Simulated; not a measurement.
# PtF2, PBE: a self-consistent calculation at fixed positions

Program: an electronic-structure code (development build), plane waves with its own PAW datasets. The system is an isolated atom, molecule or cluster in a periodic box.

## Input

Lengths are in Å, energies in eV and positions fractional. Keys for the starting density, mixing and convergence are left out.

```yaml
crystal:
  lattice:
    - [11.196566, 0.0, 0.0]
    - [0.0, 11.196566, 0.0]
    - [0.0, 0.0, 11.196566]
  atoms:
    - { symbol: Pt, position: [0.5, 0.5, 0.5] }
    - { symbol: F, position: [0.638454199, 0.5, 0.596049904] }
    - { symbol: F, position: [0.361545801, 0.5, 0.596049904] }
kpoints:
  mp_grid: { grid: [1, 1, 1], shift: [0.0, 0.0, 0.0] }
magnetization:
  spin_polarized: false
scf:
  occupations: { method: fermi_dirac }
  lower_state_search: "off"
hamiltonian:
  pseudopotentials: { kind: paw }
  xc: pbe
total_charge: -1
basis:
  ecutwfc: 420
```

## Result

- Free energy: -14137.9302 eV per cell, -4712.6434 eV per atom (its zero depends on the PAW datasets)
- Energy extrapolated to zero smearing: -14137.8606 eV per cell
- Valence electrons: 33
- k-points at the start of the run: 1
- Spin: not polarised

Electrons near each atom are the smooth valence density's integral over a sphere (radii in Å: Pt 1.40, F 0.96). The spheres may overlap, only waves up to 11 Å⁻¹ are summed, and the values aren't ionic charges.

| Atom | Electrons |
|---|---|
| Pt 1 | 17.11 |
| F 2 | 6.70 |
| F 3 | 6.70 |

Long-wave Fourier components of the smooth valence density, as its integral over the cell times exp(-iG·r), in electrons:

| h k l | d, Å | Re | Im |
|---|---|---|---|
| 0 0 1 | 11.197 | -29.3 | 8.03 |
| 0 1 0 | 11.197 | -31.8 | 0.00 |
| 1 0 0 | 11.197 | -26.7 | 0.00 |
| 0 1 1 | 7.917 | 28.2 | -7.87 |
| 0 1 -1 | 7.917 | 28.2 | 7.87 |
| 1 0 1 | 7.917 | 24.2 | -5.00 |
| 1 0 -1 | 7.917 | 24.2 | 5.00 |
| 1 1 0 | 7.917 | 25.7 | 0.00 |
| 1 -1 0 | 7.917 | 25.7 | 0.00 |
| 1 1 1 | 6.464 | -23.2 | 4.91 |
| 1 1 -1 | 6.464 | -23.2 | -4.91 |
| 1 -1 1 | 6.464 | -23.2 | 4.91 |
| 1 -1 -1 | 6.464 | -23.2 | -4.91 |
| 0 0 2 | 5.598 | 20.1 | -12.4 |

This state isn't known to be the ground state.
